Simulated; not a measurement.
# Sr4Mn2N6Cl2, r2SCAN: a self-consistent calculation at fixed positions

Program: an electronic-structure code (development build), plane waves with its own PAW datasets. The cell is a known structure type with other elements put in, then strained and with its atoms displaced. It was generated, and needn't be a real material.

## Input

Lengths are in Å, energies in eV and positions fractional. Keys for the starting density, mixing and convergence are left out.

```yaml
crystal:
  lattice:
    - [3.922184, -0.071485, -0.153134]
    - [-0.071485, 3.706687, -0.025215]
    - [-0.588305, -0.096872, 15.033853]
  atoms:
    - { symbol: Sr, position: [0.226714, 0.319342, 0.085995] }
    - { symbol: Sr, position: [0.792064, 0.766126, 0.914477] }
    - { symbol: Sr, position: [0.277488, 0.283466, 0.335898] }
    - { symbol: Sr, position: [0.723219, 0.696544, 0.658633] }
    - { symbol: Mn, position: [0.710673, 0.736239, 0.207777] }
    - { symbol: Mn, position: [0.337093, 0.254899, 0.789116] }
    - { symbol: "N", position: [0.770723, 0.240009, 0.232475] }
    - { symbol: "N", position: [0.193937, 0.856745, 0.221806] }
    - { symbol: "N", position: [0.307636, 0.767174, 0.773709] }
    - { symbol: "N", position: [0.828436, 0.249212, 0.776811] }
    - { symbol: "N", position: [0.748141, 0.729169, 0.092521] }
    - { symbol: "N", position: [0.316861, 0.182159, 0.923411] }
    - { symbol: Cl, position: [0.77726, 0.788732, 0.443824] }
    - { symbol: Cl, position: [0.310653, 0.229284, 0.574532] }
kpoints:
  mp_grid: { grid: [5, 5, 2], shift: [0.0, 0.0, 0.5] }
magnetization:
  spin_polarized: false
scf:
  occupations: { method: fermi_dirac }
  lower_state_search: "off"
hamiltonian:
  pseudopotentials: { kind: paw }
  xc: r2scan
basis:
  ecutwfc: 500
```

## Result

- Free energy: -26513.8259 eV per cell, -1893.8447 eV per atom (its zero depends on the PAW datasets)
- Energy extrapolated to zero smearing: -26513.6768 eV per cell
- Valence electrons: 114
- k-points at the start of the run: 25
- Spin: not polarised

Electrons near each atom are the smooth valence density's integral over a sphere (radii in Å: Sr 1.40, Mn 1.40, N 1.02, Cl 1.28). The spheres may overlap, only waves up to 11 Å⁻¹ are summed, and the values aren't ionic charges.

| Atom | Electrons |
|---|---|
| Sr 1 | 8.18 |
| Sr 2 | 8.16 |
| Sr 3 | 8.19 |
| Sr 4 | 8.20 |
| Mn 5 | 15.85 |
| Mn 6 | 15.56 |
| N 7 | 4.83 |
| N 8 | 4.79 |
| N 9 | 4.85 |
| N 10 | 4.76 |
| N 11 | 4.84 |
| N 12 | 4.68 |
| Cl 13 | 6.25 |
| Cl 14 | 6.31 |

Long-wave Fourier components of the smooth valence density, as its integral over the cell times exp(-iG·r), in electrons:

| h k l | d, Å | Re | Im |
|---|---|---|---|
| 0 0 1 | 14.998 | 12.7 | 0.16 |
| 0 0 2 | 7.499 | -28.6 | -1.86 |
| 0 0 3 | 4.999 | -15.8 | 1.11 |
| 1 0 0 | 3.911 | -8.97 | 1.78 |
| 1 0 -1 | 3.859 | -11.8 | 5.66 |
| 0 0 4 | 3.749 | 6.59 | 0.76 |
| 1 0 1 | 3.714 | 12.9 | -6.20 |
| 0 1 0 | 3.704 | -0.42 | -0.42 |
| 0 1 -1 | 3.609 | -13.8 | 0.22 |
| 1 0 -2 | 3.585 | -4.28 | 0.31 |
| 0 1 1 | 3.583 | 13.2 | 0.88 |
| 1 0 2 | 3.361 | 15.8 | -0.96 |
| 0 1 -2 | 3.342 | -11.1 | -2.71 |
| 0 1 2 | 3.301 | 12.1 | 6.40 |

This state isn't known to be the ground state.
